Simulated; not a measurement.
# RuO2K2Cl4, revPBE: a self-consistent calculation at fixed positions

Program: an electronic-structure code (development build), plane waves with its own PAW datasets. The cell is a slab in vacuum. It was generated, and needn't be a real material.

## Input

Lengths are in Å, energies in eV and positions fractional. Keys for the starting density, mixing and convergence are left out.

```yaml
crystal:
  lattice:
    - [6.492067, 0.0, 0.0]
    - [-2.827041, 5.83352, 0.0]
    - [0.0, 0.0, 15.909037]
  atoms:
    - { symbol: Ru, position: [0.321641, 0.636511, 0.302521] }
    - { symbol: O, position: [0.861748, 0.203835, 0.030068] }
    - { symbol: O, position: [0.49029, 0.542547, 0.231833] }
    - { symbol: K, position: [0.265767, 0.684112, 0.032752] }
    - { symbol: K, position: [0.003548, 0.043161, 0.20199] }
    - { symbol: Cl, position: [0.272238, 0.206622, 0.037888] }
    - { symbol: Cl, position: [0.491954, 0.967642, 0.221968] }
    - { symbol: Cl, position: [0.011884, 0.473368, 0.228999] }
    - { symbol: Cl, position: [0.791676, 0.744583, 0.034136] }
kpoints:
  mp_grid: { grid: [3, 3, 1], shift: [0.0, 0.0, 0.0] }
magnetization:
  spin_polarized: false
scf:
  occupations: { method: fermi_dirac, width: 0.0168 }
  lower_state_search: "off"
hamiltonian:
  pseudopotentials: { kind: paw }
  xc: revpbe
basis:
  ecutwfc: 420
```

## Result

- Free energy: -14428.9015 eV per cell, -1603.2113 eV per atom (its zero depends on the PAW datasets)
- Energy extrapolated to zero smearing: -14428.8825 eV per cell
- Valence electrons: 74
- k-points at the start of the run: 5
- Spin: not polarised

Electrons near each atom are the smooth valence density's integral over a sphere (radii in Å: Ru 1.40, O 0.95, K 1.40, Cl 1.28). The spheres may overlap, only waves up to 11 Å⁻¹ are summed, and the values aren't ionic charges.

| Atom | Electrons |
|---|---|
| Ru 1 | 15.29 |
| O 2 | 5.16 |
| O 3 | 5.45 |
| K 4 | 7.79 |
| K 5 | 7.84 |
| Cl 6 | 6.03 |
| Cl 7 | 6.20 |
| Cl 8 | 6.32 |
| Cl 9 | 6.03 |

Long-wave Fourier components of the smooth valence density, as the integral over the cell of the density times exp(-iG·r), in electrons:

| h k l | d, Å | Re | Im |
|---|---|---|---|
| 0 0 1 | 15.909 | 28.3 | -48.4 |
| 0 0 2 | 7.955 | -11.7 | -11.8 |
| 1 0 0 | 5.842 | -0.69 | -16.5 |
| 0 1 0 | 5.833 | -7.27 | 11.4 |
| 1 -1 0 | 5.497 | -2.69 | 22.2 |
| 1 0 1 | 5.484 | -6.70 | 4.39 |
| 1 0 -1 | 5.484 | 20.1 | -2.78 |
| 0 1 1 | 5.477 | 14.2 | 4.94 |
| 0 1 -1 | 5.477 | -5.05 | -9.19 |
| 0 0 3 | 5.303 | 17.8 | 12.9 |
| 1 -1 1 | 5.196 | 21.7 | 4.80 |
| 1 -1 -1 | 5.196 | -13.6 | -2.33 |
| 1 0 2 | 4.709 | 12.1 | 0.95 |
| 1 0 -2 | 4.709 | 2.14 | 14.6 |

This state isn't known to be the ground state.
